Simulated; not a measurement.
# KF6RhRb2, B3LYP5: a self-consistent calculation at fixed positions

Program: an electronic-structure code (development build), plane waves with its own PAW datasets. The cell is strained, with displaced atoms. It was generated, and needn't be a real material.

## Input

Lengths are in Å, energies in eV and positions fractional. Keys for the starting density, mixing and convergence are left out.

```yaml
crystal:
  lattice:
    - [0.087014, 4.41436, 4.387726]
    - [4.527846, 0.022463, 4.452277]
    - [4.522017, 4.473083, 0.028292]
  atoms:
    - { symbol: K, position: [0.506504, 0.499159, 0.49791] }
    - { symbol: F, position: [0.760278, 0.234933, 0.24586] }
    - { symbol: F, position: [0.214703, 0.775958, 0.221598] }
    - { symbol: F, position: [0.208205, 0.792841, 0.766543] }
    - { symbol: F, position: [0.779724, 0.256288, 0.748228] }
    - { symbol: F, position: [0.23975, 0.178717, 0.811088] }
    - { symbol: F, position: [0.772268, 0.739851, 0.254647] }
    - { symbol: Rh, position: [0.995621, 0.005787, 0.985349] }
    - { symbol: Rb, position: [0.240465, 0.25368, 0.265344] }
    - { symbol: Rb, position: [0.749122, 0.793867, 0.722893] }
kpoints:
  mp_grid: { grid: [2, 2, 2], shift: [0, 0, 0] }
magnetization:
  spin_polarized: false
scf:
  occupations: { method: fermi_dirac, width: 0.0223 }
hamiltonian:
  pseudopotentials: { kind: paw }
  xc: b3lyp5
basis:
  ecutwfc: 420
```

## Result

The hybrid ran on the mesh above. Its free energy and density were then corrected to a 4×4×4 mesh, by adding the change that a BLYP run showed between the two meshes.

- Free energy: -19369.0521 eV per cell, -1936.9052 eV per atom (its zero depends on the PAW datasets)
- Valence electrons: 86
- k-points at the start of the run: 8
- Spin: not polarised

Electrons near each atom are the smooth valence density's integral over a sphere (radii in Å: K 1.40, F 0.96, Rh 1.40, Rb 1.40). The spheres may overlap, only waves up to 11 Å⁻¹ are summed, and the values aren't ionic charges.

| Atom | Electrons |
|---|---|
| K 1 | 8.04 |
| F 2 | 6.71 |
| F 3 | 6.72 |
| F 4 | 6.74 |
| F 5 | 6.73 |
| F 6 | 6.78 |
| F 7 | 6.72 |
| Rh 8 | 16.45 |
| Rb 9 | 7.44 |
| Rb 10 | 7.45 |

Long-wave Fourier components of the smooth valence density, as its integral over the cell times exp(-iG·r), in electrons:

| h k l | d, Å | Re | Im |
|---|---|---|---|
| 1 1 1 | 5.178 | 12.2 | 1.36 |
| 0 1 0 | 5.145 | 14.1 | -0.42 |
| 0 0 1 | 5.135 | 9.27 | 0.60 |
| 1 0 0 | 5.046 | 13.3 | 0.99 |
| 0 1 1 | 4.480 | 21.1 | 4.33 |
| 1 0 1 | 4.432 | 20.7 | -3.13 |
| 1 1 0 | 4.405 | 21.4 | -2.50 |
| 1 1 2 | 3.180 | 14.1 | -1.12 |
| 1 2 1 | 3.175 | 14.7 | -4.21 |
| 0 1 -1 | 3.138 | 15.2 | -6.08 |
| 1 -1 0 | 3.122 | 14.1 | -4.47 |
| 2 1 1 | 3.111 | 14.6 | 1.30 |
| 1 0 -1 | 3.109 | 14.2 | -5.18 |
| 1 2 2 | 2.722 | 5.63 | 1.99 |

This state isn't known to be the ground state.
